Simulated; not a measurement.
# CaCuO2, HSE06: a self-consistent calculation at fixed positions

Program: an electronic-structure code (development build), plane waves with its own PAW datasets. The cell is strained, with displaced atoms. It was generated, and needn't be a real material.

## Input

Lengths are in Å, energies in eV and positions fractional. Keys for the starting density, mixing and convergence are left out.

```yaml
crystal:
  lattice:
    - [3.934773, 0.087348, 0.007116]
    - [0.087348, 3.817299, 0.072573]
    - [0.005864, 0.059798, 3.13495]
  atoms:
    - { symbol: Ca, position: [0.488562, 0.481499, 0.519585] }
    - { symbol: Cu, position: [0.969127, 0.011325, 0.982986], spin: 1.0 }
    - { symbol: O, position: [0.98119, 0.534628, 0.995116] }
    - { symbol: O, position: [0.548133, 0.99827, 0.962124] }
kpoints:
  mp_grid: { grid: [3, 3, 4], shift: [0, 0, 0] }
magnetization:
  spin_polarized: true
scf:
  occupations: { method: gaussian, width: 0.161 }
hamiltonian:
  pseudopotentials: { kind: paw }
  xc: hse06
basis:
  ecutwfc: 420
```

## Result

The hybrid ran on the mesh above. Its free energy and density were then corrected to a 5×5×6 mesh, by adding the change that a PBE run showed between the two meshes.

- Free energy: -9577.0939 eV per cell, -2394.2735 eV per atom (its zero depends on the PAW datasets)
- Valence electrons: 41
- k-points at the start of the run: 19
- Spin: collinear
- Total spin moment of the cell: about 0.1 μB

Electrons near each atom are the smooth valence density's integral over a sphere (radii in Å: Ca 1.40, Cu 1.40, O 0.95). The spheres may overlap, only waves up to 11 Å⁻¹ are summed, and the values aren't ionic charges. The spin moments are the program's own, from other spheres that don't overlap.

| Atom | Electrons | Spin moment, μB |
|---|---|---|
| Ca 1 | 8.58 | 0.00 |
| Cu 2 | 19.81 | 0.09 |
| O 3 | 5.73 | 0.01 |
| O 4 | 5.81 | 0.01 |

Long-wave Fourier components of the smooth valence density, as its integral over the cell times exp(-iG·r), in electrons:

| h k l | d, Å | Re | Im |
|---|---|---|---|
| 1 0 0 | 3.932 | 9.03 | 4.76 |
| 0 1 0 | 3.812 | 9.21 | -0.74 |
| 0 0 1 | 3.133 | 18.1 | 3.55 |
| 1 1 0 | 2.801 | 10.7 | 4.41 |
| 1 -1 0 | 2.678 | 10.4 | 3.30 |
| 0 1 1 | 2.467 | 17.7 | 2.10 |
| 1 0 1 | 2.453 | 17.1 | 4.43 |
| 1 0 -1 | 2.447 | 18.1 | 4.34 |
| 0 1 -1 | 2.377 | 17.0 | -1.16 |
| 1 1 1 | 2.119 | 1.20 | 2.84 |
| 1 -1 -1 | 2.061 | 2.10 | 2.26 |
| 1 1 -1 | 2.058 | 2.30 | 1.03 |
| 1 -1 1 | 2.011 | 1.24 | 3.89 |
| 2 0 0 | 1.966 | 19.3 | 3.75 |

This state isn't known to be the ground state.
